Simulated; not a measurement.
# Y2Pd2K2O6, PBE: a self-consistent calculation at fixed positions

Program: an electronic-structure code (development build), plane waves with its own PAW datasets. The cell is a known structure type with other elements put in, then strained and with its atoms displaced. It was generated, and needn't be a real material.

## Input

Lengths are in Å, energies in eV and positions fractional. Keys for the starting density, mixing and convergence are left out.

```yaml
crystal:
  lattice:
    - [0.006177, 3.840612, 0.015773]
    - [6.426551, -1.910017, -0.044397]
    - [1.854507, -0.025643, -7.084963]
  atoms:
    - { symbol: "Y", position: [0.672574, 0.29926, 0.927713] }
    - { symbol: "Y", position: [0.344292, 0.704735, 0.086023] }
    - { symbol: Pd, position: [0.998973, 0.007735, 0.220481] }
    - { symbol: Pd, position: [0.004143, 0.991287, 0.772143] }
    - { symbol: K, position: [0.344096, 0.710802, 0.563496] }
    - { symbol: K, position: [0.648399, 0.282877, 0.437881] }
    - { symbol: O, position: [0.830369, 0.661083, 0.856611] }
    - { symbol: O, position: [0.175084, 0.340215, 0.134924] }
    - { symbol: O, position: [0.490124, 0.999055, 0.809137] }
    - { symbol: O, position: [0.501554, 0.025902, 0.188021] }
    - { symbol: O, position: [0.149306, 0.304787, 0.711766] }
    - { symbol: O, position: [0.835261, 0.707016, 0.267503] }
kpoints:
  mp_grid: { grid: [5, 3, 3], shift: [0.5, 0.0, 0.5] }
magnetization:
  spin_polarized: false
scf:
  occupations: { method: fermi_dirac }
  lower_state_search: "off"
hamiltonian:
  pseudopotentials: { kind: paw }
  xc: pbe
basis:
  ecutwfc: 420
```

## Result

- Free energy: -28131.5018 eV per cell, -2344.2918 eV per atom (its zero depends on the PAW datasets)
- Energy extrapolated to zero smearing: -28131.5007 eV per cell
- Valence electrons: 112
- k-points at the start of the run: 23
- Spin: not polarised

Electrons near each atom are the smooth valence density's integral over a sphere (radii in Å: Y 1.40, Pd 1.40, K 1.40, O 0.95). The spheres may overlap, only waves up to 11 Å⁻¹ are summed, and the values aren't ionic charges.

| Atom | Electrons |
|---|---|
| Y 1 | 8.97 |
| Y 2 | 8.93 |
| Pd 3 | 18.06 |
| Pd 4 | 17.94 |
| K 5 | 7.91 |
| K 6 | 7.91 |
| O 7 | 5.65 |
| O 8 | 5.66 |
| O 9 | 5.79 |
| O 10 | 5.81 |
| O 11 | 5.66 |
| O 12 | 5.73 |

Long-wave Fourier components of the smooth valence density, as its integral over the cell times exp(-iG·r), in electrons:

| h k l | d, Å | Re | Im |
|---|---|---|---|
| 0 0 1 | 7.074 | 16.7 | -0.34 |
| 0 1 0 | 6.211 | 25.2 | -0.69 |
| 0 1 1 | 5.413 | 7.49 | -0.29 |
| 0 1 -1 | 4.164 | 1.91 | 0.23 |
| 1 0 0 | 3.675 | 13.4 | -0.10 |
| 1 -1 0 | 3.664 | 11.3 | -0.60 |
| 0 0 2 | 3.537 | -27.5 | -3.23 |
| 0 1 2 | 3.486 | -25.8 | -1.85 |
| 1 -1 -1 | 3.371 | 1.09 | -0.08 |
| 1 0 1 | 3.357 | 3.81 | 1.90 |
| 1 0 -1 | 3.173 | 2.07 | -0.36 |
| 0 2 1 | 3.160 | 2.82 | 0.99 |
| 1 -1 1 | 3.147 | 3.51 | -1.28 |
| 0 2 0 | 3.105 | 2.63 | -0.79 |

This state isn't known to be the ground state.
